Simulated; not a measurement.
# Cu2CaS2, HSE06: a self-consistent calculation at fixed positions

Program: an electronic-structure code (development build), plane waves with its own PAW datasets. The cell matches entry 4001658 of the Crystallography Open Database, at 1.014 times its volume per atom.

## Input

Lengths are in Å, energies in eV and positions fractional. Keys for the starting density, mixing and convergence are left out.

```yaml
crystal:
  lattice:
    - [1.978818, 3.427414, 0.0]
    - [-1.978818, 3.427414, 0.0]
    - [0.0, 0.0, 6.552199]
  atoms:
    - { symbol: Cu, position: [0.3333, 0.3334, 0.37649] }
    - { symbol: Cu, position: [0.6667, 0.6666, 0.62351] }
    - { symbol: Ca, position: [0.0, 0.0, 0.0] }
    - { symbol: S, position: [0.3333, 0.3334, 0.7463] }
    - { symbol: S, position: [0.6667, 0.6666, 0.2537] }
kpoints:
  mp_grid: { grid: [3, 3, 2], shift: [0, 0, 0] }
magnetization:
  spin_polarized: false
scf:
  occupations: { method: cold, width: 0.0103 }
hamiltonian:
  pseudopotentials: { kind: paw }
  xc: hse06
basis:
  ecutwfc: 420
```

## Result

The hybrid ran on the mesh above. Its free energy and density were then corrected to a 5×5×3 mesh, by adding the change that a PBE run showed between the two meshes.

- Free energy: -16876.6035 eV per cell, -3375.3207 eV per atom (its zero depends on the PAW datasets)
- Valence electrons: 60
- k-points at the start of the run: 8
- Spin: not polarised

Electrons near each atom are the smooth valence density's integral over a sphere (radii in Å: Cu 1.40, Ca 1.40, S 1.32). The spheres may overlap, only waves up to 11 Å⁻¹ are summed, and the values aren't ionic charges.

| Atom | Electrons |
|---|---|
| Cu 1 | 18.56 |
| Cu 2 | 18.56 |
| Ca 3 | 8.45 |
| S 4 | 5.49 |
| S 5 | 5.49 |

Long-wave Fourier components of the smooth valence density, as its integral over the cell times exp(-iG·r), in electrons:

| h k l | d, Å | Re | Im |
|---|---|---|---|
| 0 0 1 | 6.552 | -17.2 | 0.00 |
| 1 0 0 | 3.427 | -12.5 | 0.00 |
| 1 1 0 | 3.427 | -12.5 | 0.00 |
| 0 1 0 | 3.427 | -12.5 | 0.00 |
| 0 0 2 | 3.276 | 0.44 | 0.00 |
| 1 0 1 | 3.037 | 3.00 | 0.00 |
| 1 0 -1 | 3.037 | 29.3 | 0.00 |
| 1 1 1 | 3.037 | 29.3 | 0.00 |
| 1 1 -1 | 3.037 | 3.00 | 0.00 |
| 0 1 1 | 3.037 | 3.02 | 0.00 |
| 0 1 -1 | 3.037 | 29.3 | 0.00 |
| 1 0 2 | 2.368 | 28.1 | 0.00 |
| 1 0 -2 | 2.368 | -16.6 | 0.00 |
| 1 1 2 | 2.368 | -16.6 | 0.00 |

This state isn't known to be the ground state.
